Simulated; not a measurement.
# Al2PbI4, PBE with spin-orbit coupling: a self-consistent calculation at fixed positions

Program: an electronic-structure code (development build), plane waves with its own PAW datasets. The cell is a known structure type with other elements put in, at an estimated volume. It was generated, and needn't be a real material.

## Input

Lengths are in Å, energies in eV and positions fractional. Keys for the starting density, mixing and convergence are left out.

```yaml
crystal:
  lattice:
    - [0.0, 6.584925, 0.0]
    - [6.584925, 0.0, 0.0]
    - [3.292462, 3.292462, -6.70625]
  atoms:
    - { symbol: Al, position: [0.5, 0.5, 0.0] }
    - { symbol: Pb, position: [0.0, 0.0, 0.0] }
    - { symbol: Al, position: [0.75, 0.25, 0.5] }
    - { symbol: I, position: [0.375, 0.375, 0.75] }
    - { symbol: I, position: [0.625, 0.125, 0.25] }
    - { symbol: I, position: [0.875, 0.875, 0.75] }
    - { symbol: I, position: [0.125, 0.625, 0.25] }
kpoints:
  mp_grid: { grid: [3, 3, 3], shift: [0.0, 0.0, 0.0] }
magnetization:
  noncollinear: true
  spin_orbit: true
scf:
  occupations: { method: fermi_dirac }
hamiltonian:
  pseudopotentials: { kind: paw_fr }
  xc: pbe
basis:
  ecutwfc: 420
```

## Result

- Free energy: -43082.7220 eV per cell, -6154.6746 eV per atom (its zero depends on the PAW datasets)
- Energy extrapolated to zero smearing: -43082.6890 eV per cell
- Valence electrons: 88
- k-points at the start of the run: 6
- Spin: spinor wavefunctions, with every site's spin moment under 0.01 μB

Electrons near each atom are the smooth valence density's integral over a sphere (radii in Å: Al 1.40, Pb 1.40, I 1.40). The spheres may overlap, only waves up to 11 Å⁻¹ are summed, and the values aren't ionic charges.

| Atom | Electrons |
|---|---|
| Al 1 | 1.85 |
| Pb 2 | 12.12 |
| Al 3 | 1.85 |
| I 4 | 15.14 |
| I 5 | 15.14 |
| I 6 | 15.14 |
| I 7 | 15.14 |

Long-wave Fourier components of the smooth valence density, as its integral over the cell times exp(-iG·r), in electrons:

| h k l | d, Å | Re | Im |
|---|---|---|---|
| 0 0 1 | 6.706 | 12.0 | 0.00 |
| 0 1 0 | 5.911 | 9.61 | -1.87 |
| 0 1 1 | 5.911 | 9.61 | 1.87 |
| 1 0 0 | 5.911 | 9.61 | 1.87 |
| 1 0 1 | 5.911 | 9.61 | -1.87 |
| 1 1 1 | 4.656 | 10.4 | 0.00 |
| 1 -1 0 | 4.656 | 10.4 | 0.00 |
| 1 1 0 | 3.825 | 11.2 | 48.4 |
| 1 1 2 | 3.825 | 11.2 | -48.4 |
| 1 -1 1 | 3.825 | 11.2 | 48.4 |
| 1 -1 -1 | 3.825 | 11.2 | -48.4 |
| 0 1 2 | 3.699 | 8.02 | -0.91 |
| 0 1 -1 | 3.699 | 8.02 | 0.91 |
| 1 0 2 | 3.699 | 8.02 | 0.91 |

This state isn't known to be the ground state.
